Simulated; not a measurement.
# In2Li2, PBE: a self-consistent calculation at fixed positions

Program: an electronic-structure code (development build), plane waves with its own PAW datasets. The cell is a known structure type with other elements put in, then strained and with its atoms displaced. It was generated, and needn't be a real material.

## Input

Lengths are in Å, energies in eV and positions fractional. Keys for the starting density, mixing and convergence are left out.

```yaml
crystal:
  lattice:
    - [0.00082, 3.44752, 3.422619]
    - [3.360657, 0.006905, 3.416533]
    - [3.393371, 3.474149, -0.025809]
  atoms:
    - { symbol: In, position: [0.986591, 0.954847, 0.030614] }
    - { symbol: In, position: [0.17423, 0.295778, 0.282569] }
    - { symbol: Li, position: [0.535536, 0.506978, 0.455556] }
    - { symbol: Li, position: [0.748747, 0.760853, 0.812462] }
kpoints:
  mp_grid: { grid: [5, 5, 5], shift: [0.5, 0.5, 0.5] }
magnetization:
  spin_polarized: false
scf:
  occupations: { method: methfessel_paxton, width: 0.0281 }
  lower_state_search: "off"
hamiltonian:
  pseudopotentials: { kind: paw }
  xc: pbe
basis:
  ecutwfc: 420
```

## Result

- Free energy: -11605.4988 eV per cell, -2901.3747 eV per atom (its zero depends on the PAW datasets)
- Energy extrapolated to zero smearing: -11605.4988 eV per cell
- Valence electrons: 32
- k-points at the start of the run: 63
- Spin: not polarised

Electrons near each atom are the smooth valence density's integral over a sphere (radii in Å: In 1.40, Li 1.40). The spheres may overlap, only waves up to 11 Å⁻¹ are summed, and the values aren't ionic charges.

| Atom | Electrons |
|---|---|
| In 1 | 11.57 |
| In 2 | 11.57 |
| Li 3 | 2.67 |
| Li 4 | 2.65 |

Long-wave Fourier components of the smooth valence density, as its integral over the cell times exp(-iG·r), in electrons:

| h k l | d, Å | Re | Im |
|---|---|---|---|
| 0 0 1 | 3.984 | 6.04 | -9.55 |
| 1 1 1 | 3.944 | 6.20 | 8.97 |
| 1 0 0 | 3.943 | 11.4 | -4.84 |
| 0 1 0 | 3.933 | 4.31 | -4.10 |
| 1 0 1 | 3.457 | 0.41 | -2.31 |
| 1 1 0 | 3.432 | -0.49 | 1.03 |
| 0 1 1 | 3.376 | 1.12 | 6.06 |
| 0 1 -1 | 2.443 | 14.6 | 2.28 |
| 2 1 1 | 2.429 | 14.3 | 3.19 |
| 1 1 2 | 2.427 | 14.6 | -2.16 |
| 1 0 -1 | 2.418 | 13.4 | 5.30 |
| 1 -1 0 | 2.404 | 13.3 | 2.77 |
| 1 2 1 | 2.396 | 14.0 | -0.01 |
| 1 0 2 | 2.090 | 1.90 | 1.90 |

This state isn't known to be the ground state.
